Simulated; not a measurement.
# Bi2Ag2Eu2, PBE: a self-consistent calculation at fixed positions

Program: an electronic-structure code (development build), plane waves with its own PAW datasets. The cell is strained, with displaced atoms. It was generated, and needn't be a real material.

## Input

Lengths are in Å, energies in eV and positions fractional. Keys for the starting density, mixing and convergence are left out.

```yaml
crystal:
  lattice:
    - [5.091027, -0.038697, 0.060852]
    - [-2.579026, 4.336288, -0.053364]
    - [0.101553, -0.044202, 8.33111]
  atoms:
    - { symbol: Bi, position: [0.417754, 0.738661, 0.253039] }
    - { symbol: Bi, position: [0.652442, 0.316895, 0.7462] }
    - { symbol: Ag, position: [0.350234, 0.731696, 0.765257] }
    - { symbol: Ag, position: [0.606751, 0.301, 0.247158] }
    - { symbol: Eu, position: [0.05475, 0.913407, 0.038322] }
    - { symbol: Eu, position: [0.047053, 0.022926, 0.496066] }
kpoints:
  mp_grid: { grid: [4, 4, 2], shift: [0.0, 0.0, 0.5] }
magnetization:
  spin_polarized: false
scf:
  occupations: { method: fermi_dirac }
  lower_state_search: "off"
hamiltonian:
  pseudopotentials: { kind: paw }
  xc: pbe
basis:
  ecutwfc: 420
```

## Result

- Free energy: -57495.2140 eV per cell, -9582.5357 eV per atom (its zero depends on the PAW datasets)
- Energy extrapolated to zero smearing: -57494.2885 eV per cell
- Valence electrons: 102
- k-points at the start of the run: 16
- Spin: not polarised

Electrons near each atom are the smooth valence density's integral over a sphere (radii in Å: Bi 1.40, Ag 1.40, Eu 1.40). The spheres may overlap, only waves up to 11 Å⁻¹ are summed, and the values aren't ionic charges.

| Atom | Electrons |
|---|---|
| Bi 1 | 13.06 |
| Bi 2 | 12.96 |
| Ag 3 | 18.10 |
| Ag 4 | 18.21 |
| Eu 5 | 14.74 |
| Eu 6 | 14.67 |

Long-wave Fourier components of the smooth valence density, as its integral over the cell times exp(-iG·r), in electrons:

| h k l | d, Å | Re | Im |
|---|---|---|---|
| 0 0 1 | 8.329 | 1.02 | -4.15 |
| 1 -1 0 | 4.414 | -6.82 | -15.3 |
| 1 0 0 | 4.355 | -13.3 | -7.25 |
| 0 1 0 | 4.316 | 11.1 | 6.27 |
| 0 0 2 | 4.165 | -28.2 | -2.80 |
| 1 -1 1 | 3.943 | -13.7 | -15.0 |
| 1 0 1 | 3.884 | 5.56 | 1.41 |
| 1 -1 -1 | 3.858 | 3.00 | 2.30 |
| 0 1 -1 | 3.849 | 5.99 | 11.8 |
| 1 0 -1 | 3.836 | -8.01 | -4.40 |
| 0 1 1 | 3.816 | -9.95 | 5.56 |
| 1 -1 2 | 3.069 | 30.2 | -9.02 |
| 1 0 2 | 3.033 | 47.5 | -11.0 |
| 0 1 -2 | 3.013 | 27.1 | 5.40 |

This state isn't known to be the ground state.
